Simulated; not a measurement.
# Se3CrAs4Nd4, r2SCAN: a self-consistent calculation at fixed positions

Program: an electronic-structure code (development build), plane waves with its own PAW datasets. The cell is a crystal's, with a point defect. It was generated, and needn't be a real material.

## Input

Lengths are in Å, energies in eV and positions fractional. Keys for the starting density, mixing and convergence are left out.

```yaml
crystal:
  lattice:
    - [3.952792, 0.092035, 0.024644]
    - [0.092046, 3.973842, 0.108366]
    - [0.107746, 0.47373, 17.204095]
  atoms:
    - { symbol: Se, position: [0.272657, 0.758695, 0.190107] }
    - { symbol: Cr, position: [0.318289, 0.768925, 0.694038] }
    - { symbol: Se, position: [0.778453, 0.313499, 0.811688] }
    - { symbol: Se, position: [0.740528, 0.21565, 0.320397] }
    - { symbol: As, position: [0.19912, 0.305206, 0.002793] }
    - { symbol: As, position: [0.257703, 0.236168, 0.502031] }
    - { symbol: As, position: [0.73177, 0.696139, 0.99266] }
    - { symbol: As, position: [0.773554, 0.786027, 0.502778] }
    - { symbol: Nd, position: [0.244692, 0.776739, 0.349495] }
    - { symbol: Nd, position: [0.249873, 0.749001, 0.852767] }
    - { symbol: Nd, position: [0.725809, 0.24485, 0.643042] }
    - { symbol: Nd, position: [0.738257, 0.224235, 0.142183] }
kpoints:
  mp_grid: { grid: [5, 5, 1], shift: [0.0, 0.0, 0.5] }
magnetization:
  spin_polarized: false
scf:
  occupations: { method: fermi_dirac }
  lower_state_search: standard
hamiltonian:
  pseudopotentials: { kind: paw }
  xc: r2scan
basis:
  ecutwfc: 500
```

## Result

- Free energy: -68655.6293 eV per cell, -5721.3024 eV per atom (its zero depends on the PAW datasets)
- Energy extrapolated to zero smearing: -68654.9804 eV per cell
- Valence electrons: 178
- k-points at the start of the run: 13
- Spin: not polarised

Electrons near each atom are the smooth valence density's integral over a sphere (radii in Å: Se 1.40, Cr 1.40, As 1.40, Nd 1.40). The spheres may overlap, only waves up to 11 Å⁻¹ are summed, and the values aren't ionic charges.

| Atom | Electrons |
|---|---|
| Se 1 | 15.30 |
| Cr 2 | 13.22 |
| Se 3 | 15.23 |
| Se 4 | 15.30 |
| As 5 | 14.14 |
| As 6 | 13.98 |
| As 7 | 14.13 |
| As 8 | 13.97 |
| Nd 9 | 11.64 |
| Nd 10 | 11.66 |
| Nd 11 | 11.69 |
| Nd 12 | 11.54 |

Long-wave Fourier components of the smooth valence density, as its integral over the cell times exp(-iG·r), in electrons:

| h k l | d, Å | Re | Im |
|---|---|---|---|
| 0 0 1 | 17.184 | 0.51 | -0.62 |
| 0 0 2 | 8.592 | 2.06 | 2.83 |
| 0 0 3 | 5.728 | -1.10 | 0.62 |
| 0 0 4 | 4.296 | 16.3 | -4.28 |
| 0 1 0 | 3.966 | -1.30 | -0.75 |
| 1 0 0 | 3.949 | -3.05 | 2.90 |
| 0 1 1 | 3.912 | -14.3 | -6.22 |
| 1 0 1 | 3.858 | 0.20 | -2.07 |
| 1 0 -1 | 3.840 | 6.77 | -0.66 |
| 0 1 -1 | 3.819 | -15.3 | 10.8 |
| 0 1 2 | 3.678 | -4.66 | -6.02 |
| 1 0 2 | 3.603 | 4.44 | 8.15 |
| 1 0 -2 | 3.574 | 9.99 | -5.29 |
| 0 1 -2 | 3.529 | -4.95 | 0.43 |

This state isn't known to be the ground state.
